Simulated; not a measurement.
# MgK2H4, PBE: a self-consistent calculation at fixed positions

Program: an electronic-structure code (development build), plane waves with its own PAW datasets. The cell is a slab in vacuum. It was generated, and needn't be a real material.

## Input

Lengths are in Å, energies in eV and positions fractional. Keys for the starting density, mixing and convergence are left out.

```yaml
crystal:
  lattice:
    - [3.882782, 0.0, 0.0]
    - [2.000227, 6.838385, 0.0]
    - [0.0, 0.0, 15.500911]
  atoms:
    - { symbol: Mg, position: [0.965631, 0.008539, 0.064478] }
    - { symbol: K, position: [0.275054, 0.401591, 0.143356] }
    - { symbol: K, position: [0.508275, 0.842547, 0.218561] }
    - { symbol: H, position: [0.104488, 0.762201, 0.084378] }
    - { symbol: H, position: [0.83269, 0.322926, 0.031515] }
    - { symbol: H, position: [0.916709, 0.105861, 0.174842] }
    - { symbol: H, position: [0.453523, 0.035548, 0.064499] }
kpoints:
  mp_grid: { grid: [5, 3, 1], shift: [0.0, 0.0, 0.0] }
magnetization:
  spin_polarized: false
scf:
  occupations: { method: fermi_dirac, width: 0.0391 }
  lower_state_search: "off"
hamiltonian:
  pseudopotentials: { kind: paw }
  xc: pbe
basis:
  ecutwfc: 420
```

## Result

- Free energy: -5062.1023 eV per cell, -723.1575 eV per atom (its zero depends on the PAW datasets)
- Energy extrapolated to zero smearing: -5062.1013 eV per cell
- Valence electrons: 32
- k-points at the start of the run: 8
- Spin: not polarised

Electrons near each atom are the smooth valence density's integral over a sphere (radii in Å: Mg 1.40, K 1.40, H 0.66). The spheres may overlap, only waves up to 11 Å⁻¹ are summed, and the values aren't ionic charges.

| Atom | Electrons |
|---|---|
| Mg 1 | 9.10 |
| K 2 | 7.85 |
| K 3 | 7.84 |
| H 4 | 0.67 |
| H 5 | 0.59 |
| H 6 | 0.64 |
| H 7 | 0.66 |

Long-wave Fourier components of the smooth valence density, as its integral over the cell times exp(-iG·r), in electrons:

| h k l | d, Å | Re | Im |
|---|---|---|---|
| 0 0 1 | 15.501 | 19.6 | -21.1 |
| 0 0 2 | 7.750 | -1.07 | -20.6 |
| 0 1 0 | 6.838 | 8.43 | 0.50 |
| 0 1 1 | 6.257 | 8.11 | -6.47 |
| 0 1 -1 | 6.257 | 3.84 | 1.52 |
| 0 0 3 | 5.167 | -7.36 | -7.64 |
| 0 1 2 | 5.128 | 1.08 | -8.32 |
| 0 1 -2 | 5.128 | 5.28 | -1.45 |
| 0 1 3 | 4.122 | -1.31 | -3.01 |
| 0 1 -3 | 4.122 | 10.4 | 2.89 |
| 0 0 4 | 3.875 | -1.84 | -2.20 |
| 1 1 0 | 3.744 | 2.58 | 1.50 |
| 1 0 0 | 3.727 | 1.76 | -3.46 |
| 1 1 1 | 3.639 | 5.23 | 4.69 |

This state isn't known to be the ground state.
